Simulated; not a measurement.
# Ge2Se4Ni4, a composed functional: a self-consistent calculation at fixed positions

Program: an electronic-structure code (development build), plane waves with its own PAW datasets. The cell is a known structure type with other elements put in, at an estimated volume. It was generated, and needn't be a real material.

## Input

Lengths are in Å, energies in eV and positions fractional. Keys for the starting density, mixing and convergence are left out.

```yaml
crystal:
  lattice:
    - [3.62869, 0.0, 0.0]
    - [-1.814345, 3.14254, 0.0]
    - [0.0, 0.0, 14.535214]
  atoms:
    - { symbol: Ge, position: [0.3333, 0.6667, 0.25] }
    - { symbol: Ge, position: [0.6666, 0.3333, 0.75] }
    - { symbol: Se, position: [0.3333, 0.6667, 0.58729] }
    - { symbol: Se, position: [0.6666, 0.3333, 0.08729] }
    - { symbol: Se, position: [0.3333, 0.6667, 0.91271] }
    - { symbol: Se, position: [0.6667, 0.3334, 0.41271] }
    - { symbol: Ni, position: [0.0, 0.0, 0.1658] }
    - { symbol: Ni, position: [0.0, 0.0, 0.6658] }
    - { symbol: Ni, position: [0.0, 0.0, 0.3342] }
    - { symbol: Ni, position: [0.0, 0.0, 0.8342] }
kpoints:
  mp_grid: { grid: [6, 6, 2], shift: [0.0, 0.0, 0.5] }
magnetization:
  spin_polarized: false
scf:
  occupations: { method: fermi_dirac }
  lower_state_search: "off"
hamiltonian:
  pseudopotentials: { kind: paw }
  xc: { exchange: r2scan, correlation: pbe }
basis:
  ecutwfc: 500
```

## Result

- Free energy: -53896.9964 eV per cell, -5389.6996 eV per atom (its zero depends on the PAW datasets)
- Energy extrapolated to zero smearing: -53896.9053 eV per cell
- Valence electrons: 164
- k-points at the start of the run: 36
- Spin: not polarised

Electrons near each atom are the smooth valence density's integral over a sphere (radii in Å: Ge 1.40, Se 1.40, Ni 1.38). The spheres may overlap, only waves up to 11 Å⁻¹ are summed, and the values aren't ionic charges.

| Atom | Electrons |
|---|---|
| Ge 1 | 13.18 |
| Ge 2 | 13.18 |
| Se 3 | 15.12 |
| Se 4 | 15.12 |
| Se 5 | 15.12 |
| Se 6 | 15.12 |
| Ni 7 | 18.08 |
| Ni 8 | 18.08 |
| Ni 9 | 18.08 |
| Ni 10 | 18.08 |

Long-wave Fourier components of the smooth valence density, as its integral over the cell times exp(-iG·r), in electrons:

| h k l | d, Å | Re | Im |
|---|---|---|---|
| 0 0 2 | 7.268 | -32.2 | 0.00 |
| 0 0 4 | 3.634 | -37.4 | 0.00 |
| 0 1 0 | 3.143 | 23.5 | 0.00 |
| 1 0 0 | 3.143 | 23.5 | -0.01 |
| 1 -1 0 | 3.143 | 23.5 | -0.01 |
| 0 1 1 | 3.072 | -3.02 | 0.00 |
| 0 1 -1 | 3.072 | 3.03 | -0.01 |
| 1 0 1 | 3.072 | 3.02 | -0.01 |
| 1 0 -1 | 3.072 | -3.03 | 0.00 |
| 1 -1 1 | 3.072 | -3.02 | 0.00 |
| 1 -1 -1 | 3.072 | 3.02 | 0.00 |
| 0 1 2 | 2.884 | -26.5 | 0.00 |
| 0 1 -2 | 2.884 | -26.5 | 0.01 |
| 1 0 2 | 2.884 | -26.5 | 0.01 |

This state isn't known to be the ground state.
